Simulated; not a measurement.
# Cu2F2, a composed functional: a self-consistent calculation at fixed positions

Program: an electronic-structure code (development build), plane waves with its own PAW datasets. The cell is a known structure type with other elements put in, at an estimated volume. It was generated, and needn't be a real material.

## Input

Lengths are in Å, energies in eV and positions fractional. Keys for the starting density, mixing and convergence are left out.

```yaml
crystal:
  lattice:
    - [1.628292, 2.820282, 0.0]
    - [-1.628292, 2.820282, 0.0]
    - [0.0, 0.0, 5.342082]
  atoms:
    - { symbol: Cu, position: [0.33333, 0.33334, 0.0] }
    - { symbol: Cu, position: [0.66666, 0.66667, 0.5] }
    - { symbol: F, position: [0.33333, 0.33334, 0.385] }
    - { symbol: F, position: [0.66666, 0.66667, 0.885] }
kpoints:
  mp_grid: { grid: [6, 6, 4], shift: [0.0, 0.0, 0.0] }
magnetization:
  spin_polarized: false
scf:
  occupations: { method: fermi_dirac, width: 0.0338 }
  lower_state_search: "off"
hamiltonian:
  pseudopotentials: { kind: paw }
  xc: { exchange: r2scan, correlation: pbe }
basis:
  ecutwfc: 500
```

## Result

- Free energy: -14878.3913 eV per cell, -3719.5978 eV per atom (its zero depends on the PAW datasets)
- Energy extrapolated to zero smearing: -14878.3871 eV per cell
- Valence electrons: 52
- k-points at the start of the run: 21
- Spin: not polarised

Electrons near each atom are the smooth valence density's integral over a sphere (radii in Å: Cu 1.40, F 0.96). The spheres may overlap, only waves up to 11 Å⁻¹ are summed, and the values aren't ionic charges.

| Atom | Electrons |
|---|---|
| Cu 1 | 18.71 |
| Cu 2 | 18.71 |
| F 3 | 6.80 |
| F 4 | 6.80 |

Long-wave Fourier components of the smooth valence density, as its integral over the cell times exp(-iG·r), in electrons:

| h k l | d, Å | Re | Im |
|---|---|---|---|
| 0 1 0 | 2.820 | -19.5 | 0.00 |
| 1 0 0 | 2.820 | -19.5 | 0.00 |
| 1 1 0 | 2.820 | -19.5 | 0.00 |
| 0 0 2 | 2.671 | 29.0 | 10.1 |
| 0 1 1 | 2.494 | -5.57 | -16.8 |
| 0 1 -1 | 2.494 | 5.57 | -16.8 |
| 1 0 1 | 2.494 | -5.57 | -16.8 |
| 1 0 -1 | 2.494 | 5.57 | -16.8 |
| 1 1 1 | 2.494 | 5.57 | 16.8 |
| 1 1 -1 | 2.494 | -5.57 | 16.8 |
| 0 1 2 | 1.939 | -11.8 | -3.83 |
| 0 1 -2 | 1.939 | -11.8 | 3.83 |
| 1 0 2 | 1.939 | -11.8 | -3.83 |
| 1 0 -2 | 1.939 | -11.8 | 3.83 |

This state isn't known to be the ground state.
